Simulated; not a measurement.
# Fe4C4O12, PBE +U: a self-consistent calculation at fixed positions

Program: an electronic-structure code (development build), plane waves with its own PAW datasets. The cell matches entry 9015828 of the Crystallography Open Database, at 0.998 times its volume per atom.

## Input

Lengths are in Å, energies in eV and positions fractional. Keys for the starting density, mixing and convergence are left out.

```yaml
crystal:
  lattice:
    - [2.25780877, 1.30354225, 4.48330459]
    - [-2.25780877, 1.30354225, 4.48330459]
    - [0.0, -5.21418897, 8.96660918]
  atoms:
    - { symbol: Fe, position: [0.0, 0.0, 0.0] }
    - { symbol: Fe, position: [0.0, 0.0, 0.5] }
    - { symbol: Fe, position: [0.5, 0.5, 0.25] }
    - { symbol: Fe, position: [0.5, 0.5, 0.75] }
    - { symbol: C, position: [0.25, 0.25, 0.125] }
    - { symbol: C, position: [0.25, 0.25, 0.625] }
    - { symbol: C, position: [0.75, 0.75, 0.375] }
    - { symbol: C, position: [0.75, 0.75, 0.875] }
    - { symbol: O, position: [0.528, 0.972, 0.125] }
    - { symbol: O, position: [0.528, 0.972, 0.625] }
    - { symbol: O, position: [0.25, 0.528, 0.486] }
    - { symbol: O, position: [0.25, 0.528, 0.986] }
    - { symbol: O, position: [0.972, 0.25, 0.264] }
    - { symbol: O, position: [0.972, 0.25, 0.764] }
    - { symbol: O, position: [0.472, 0.028, 0.375] }
    - { symbol: O, position: [0.472, 0.028, 0.875] }
    - { symbol: O, position: [0.75, 0.472, 0.014] }
    - { symbol: O, position: [0.75, 0.472, 0.514] }
    - { symbol: O, position: [0.028, 0.75, 0.236] }
    - { symbol: O, position: [0.028, 0.75, 0.736] }
kpoints:
  mp_grid: { grid: [5, 5, 3], shift: [0.5, 0.5, 0.5] }
magnetization:
  spin_polarized: true
scf:
  occupations: { method: fermi_dirac }
hamiltonian:
  pseudopotentials: { kind: paw }
  xc: pbe
  hubbard:
    projectors: all-electron-ortho-atomic
    sites: [{ species: Fe, l: d, u_eff: 3.64 }]
basis:
  ecutwfc: 420
```

## Result

- Free energy: -25721.2137 eV per cell, -1286.0607 eV per atom (its zero depends on the PAW datasets)
- Energy extrapolated to zero smearing: -25721.2137 eV per cell
- Valence electrons: 152
- k-points at the start of the run: 38 (the crystal's symmetry wasn't imposed)
- Spin: collinear
- Total spin moment of the cell: about 0.0 μB

Electrons near each atom are the smooth valence density's integral over a sphere (radii in Å: Fe 1.40, C 1.06, O 0.95). The spheres may overlap, only waves up to 11 Å⁻¹ are summed, and the values aren't ionic charges. The spin moments are the program's own, from other spheres that don't overlap.

| Atom | Electrons | Spin moment, μB |
|---|---|---|
| Fe 1 | 16.16 | -3.30 |
| Fe 2 | 16.16 | -3.30 |
| Fe 3 | 16.16 | 3.30 |
| Fe 4 | 16.16 | 3.30 |
| C 5 | 6.38 | 0.00 |
| C 6 | 6.38 | 0.00 |
| C 7 | 6.38 | 0.00 |
| C 8 | 6.38 | 0.00 |
| O 9 | 6.12 | 0.00 |
| O 10 | 6.12 | 0.00 |
| O 11 | 6.12 | 0.00 |
| O 12 | 6.12 | 0.00 |
| O 13 | 6.12 | 0.00 |
| O 14 | 6.12 | 0.00 |
| O 15 | 6.12 | 0.00 |
| O 16 | 6.12 | 0.00 |
| O 17 | 6.12 | 0.00 |
| O 18 | 6.12 | 0.00 |
| O 19 | 6.12 | 0.00 |
| O 20 | 6.12 | 0.00 |

Long-wave Fourier components of the smooth valence density, as its integral over the cell times exp(-iG·r), in electrons:

| h k l | d, Å | Re | Im |
|---|---|---|---|
| 0 1 0 | 3.755 | -0.07 | 0.00 |
| 1 0 0 | 3.755 | 0.07 | 0.00 |
| 1 0 2 | 3.381 | 26.7 | 0.00 |
| 0 1 2 | 3.381 | 26.7 | 0.00 |
| 1 1 0 | 3.381 | 26.6 | 0.00 |
| 1 1 4 | 2.550 | 58.2 | 0.00 |
| 2 1 2 | 2.550 | 58.2 | 0.00 |
| 1 2 2 | 2.550 | 58.2 | 0.00 |
| 1 -1 0 | 2.258 | 24.8 | 0.00 |
| 0 1 -2 | 2.258 | 24.6 | 0.00 |
| 1 0 -2 | 2.258 | 24.6 | 0.00 |
| 2 2 4 | 2.242 | -10.1 | 0.00 |
| 2 1 4 | 2.216 | 0.39 | 0.00 |
| 1 2 4 | 2.216 | -0.39 | 0.00 |

This state isn't known to be the ground state.
